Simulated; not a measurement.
# S2Tl3LaO6, PBE: a self-consistent calculation at fixed positions

Program: an electronic-structure code (development build), plane waves with its own PAW datasets. The cell is a slab in vacuum. It was generated, and needn't be a real material.

## Input

Lengths are in Å, energies in eV and positions fractional. Keys for the starting density, mixing and convergence are left out.

```yaml
crystal:
  lattice:
    - [5.653402, 0.0, 0.0]
    - [2.846873, -5.122347, 0.0]
    - [0.0, 0.0, 19.641337]
  atoms:
    - { symbol: S, position: [0.292435, 0.306601, 0.315258] }
    - { symbol: S, position: [0.645629, 0.696694, 0.180767] }
    - { symbol: Tl, position: [0.320793, 0.341236, 0.100977] }
    - { symbol: Tl, position: [0.670342, 0.678405, 0.01678] }
    - { symbol: La, position: [0.015519, 0.02198, 0.060949] }
    - { symbol: O, position: [0.162903, 0.176958, 0.355905] }
    - { symbol: O, position: [0.185491, 0.576011, 0.349948] }
    - { symbol: O, position: [0.585107, 0.184425, 0.352902] }
    - { symbol: O, position: [0.8162, 0.363406, 0.134084] }
    - { symbol: O, position: [0.811855, 0.800509, 0.13533] }
    - { symbol: O, position: [0.349816, 0.815814, 0.140802] }
    - { symbol: Tl, position: [0.008191, 0.98257, 0.245994] }
kpoints:
  mp_grid: { grid: [4, 4, 1], shift: [0.0, 0.5, 0.0] }
magnetization:
  spin_polarized: false
scf:
  occupations: { method: fermi_dirac }
  lower_state_search: "off"
hamiltonian:
  pseudopotentials: { kind: paw }
  xc: pbe
basis:
  ecutwfc: 420
```

## Result

- Free energy: -45784.1937 eV per cell, -3815.3495 eV per atom (its zero depends on the PAW datasets)
- Energy extrapolated to zero smearing: -45784.0273 eV per cell
- Valence electrons: 98
- k-points at the start of the run: 8
- Spin: not polarised

Electrons near each atom are the smooth valence density's integral over a sphere (radii in Å: S 1.32, Tl 1.40, La 1.40, O 0.95). The spheres may overlap, only waves up to 11 Å⁻¹ are summed, and the values aren't ionic charges.

| Atom | Electrons |
|---|---|
| S 1 | 7.80 |
| S 2 | 6.30 |
| Tl 3 | 11.21 |
| Tl 4 | 11.25 |
| La 5 | 8.27 |
| O 6 | 5.76 |
| O 7 | 5.70 |
| O 8 | 5.58 |
| O 9 | 5.58 |
| O 10 | 5.75 |
| O 11 | 5.74 |
| Tl 12 | 11.15 |

Long-wave Fourier components of the smooth valence density, as its integral over the cell times exp(-iG·r), in electrons:

| h k l | d, Å | Re | Im |
|---|---|---|---|
| 0 0 1 | 19.641 | 33.9 | -64.2 |
| 0 0 2 | 9.821 | -4.02 | -21.9 |
| 0 0 3 | 6.547 | 11.1 | -23.3 |
| 0 1 0 | 5.122 | 4.55 | -0.71 |
| 1 1 0 | 4.958 | -0.77 | -1.61 |
| 0 1 1 | 4.957 | -6.37 | 6.32 |
| 0 1 -1 | 4.957 | 2.75 | 19.2 |
| 1 0 0 | 4.941 | 5.69 | -3.48 |
| 0 0 4 | 4.910 | -19.0 | -19.8 |
| 1 1 1 | 4.807 | 2.26 | -15.5 |
| 1 1 -1 | 4.807 | -4.95 | -9.49 |
| 1 0 1 | 4.792 | -8.67 | 4.31 |
| 1 0 -1 | 4.792 | 5.67 | 18.7 |
| 0 1 2 | 4.542 | 2.94 | 5.37 |

This state isn't known to be the ground state.
